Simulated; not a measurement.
# Li4Pt2In2Sr2H2I2, a composed functional: a self-consistent calculation at fixed positions

Program: an electronic-structure code (development build), plane waves with its own PAW datasets. The cell is a stack of two films. It was generated, and needn't be a real material.

## Input

Lengths are in Å, energies in eV and positions fractional. Keys for the starting density, mixing and convergence are left out.

```yaml
crystal:
  lattice:
    - [5.497691, 0.032873, -0.023139]
    - [0.027227, 4.51497, -0.0246]
    - [-0.053336, -0.068462, 12.543851]
  atoms:
    - { symbol: Li, position: [0.422629, 0.168774, 0.107097] }
    - { symbol: Li, position: [0.920597, 0.679648, 0.315689] }
    - { symbol: Li, position: [0.696538, 0.693551, 0.098724] }
    - { symbol: Li, position: [0.17749, 0.162283, 0.319465] }
    - { symbol: Pt, position: [0.912528, 0.169473, 0.116654] }
    - { symbol: Pt, position: [0.441511, 0.65682, 0.322793] }
    - { symbol: In, position: [0.184771, 0.662083, 0.110911] }
    - { symbol: In, position: [0.659093, 0.172706, 0.318194] }
    - { symbol: Sr, position: [0.366447, 0.969179, 0.791275] }
    - { symbol: Sr, position: [0.862075, 0.474466, 0.627637] }
    - { symbol: H, position: [0.869226, 0.976341, 0.714633] }
    - { symbol: H, position: [0.373802, 0.468207, 0.713496] }
    - { symbol: I, position: [0.384497, 0.983311, 0.558592] }
    - { symbol: I, position: [0.883774, 0.465334, 0.86523] }
kpoints:
  mp_grid: { grid: [4, 4, 2], shift: [0.0, 0.5, 0.0] }
magnetization:
  spin_polarized: false
scf:
  occupations: { method: fermi_dirac }
  lower_state_search: "off"
hamiltonian:
  pseudopotentials: { kind: paw }
  xc: { exchange: { slater: 0.46, rpw86: 0.54 }, correlation: pbe }
basis:
  ecutwfc: 420
```

## Result

- Free energy: -58586.1494 eV per cell, -4184.7250 eV per atom (its zero depends on the PAW datasets)
- Energy extrapolated to zero smearing: -58586.0833 eV per cell
- Valence electrons: 130
- k-points at the start of the run: 16
- Spin: not polarised

Electrons near each atom are the smooth valence density's integral over a sphere (radii in Å: Li 1.40, Pt 1.40, In 1.40, Sr 1.40, H 0.66, I 1.40). The spheres may overlap, only waves up to 11 Å⁻¹ are summed, and the values aren't ionic charges.

| Atom | Electrons |
|---|---|
| Li 1 | 2.82 |
| Li 2 | 2.80 |
| Li 3 | 2.90 |
| Li 4 | 2.82 |
| Pt 5 | 16.93 |
| Pt 6 | 16.99 |
| In 7 | 11.57 |
| In 8 | 11.70 |
| Sr 9 | 8.02 |
| Sr 10 | 8.00 |
| H 11 | 0.60 |
| H 12 | 0.61 |
| I 13 | 15.12 |
| I 14 | 15.10 |

Long-wave Fourier components of the smooth valence density, as its integral over the cell times exp(-iG·r), in electrons:

| h k l | d, Å | Re | Im |
|---|---|---|---|
| 0 0 1 | 12.543 | 2.88 | -19.5 |
| 0 0 2 | 6.271 | -15.3 | -7.04 |
| 1 0 0 | 5.497 | -2.75 | 2.07 |
| 1 0 -1 | 5.051 | 30.3 | 0.14 |
| 1 0 1 | 5.019 | 29.3 | 16.3 |
| 0 1 0 | 4.514 | -0.83 | -1.94 |
| 0 1 -1 | 4.263 | -12.6 | -4.04 |
| 0 1 1 | 4.233 | -10.4 | -8.28 |
| 0 0 3 | 4.181 | -2.27 | -0.05 |
| 1 0 -2 | 4.151 | 14.7 | 9.54 |
| 1 0 2 | 4.117 | -3.13 | -20.3 |
| 0 1 -2 | 3.683 | 11.1 | 14.6 |
| 0 1 2 | 3.645 | 2.59 | -16.0 |
| 1 1 0 | 3.509 | 5.11 | -25.1 |

This state isn't known to be the ground state.
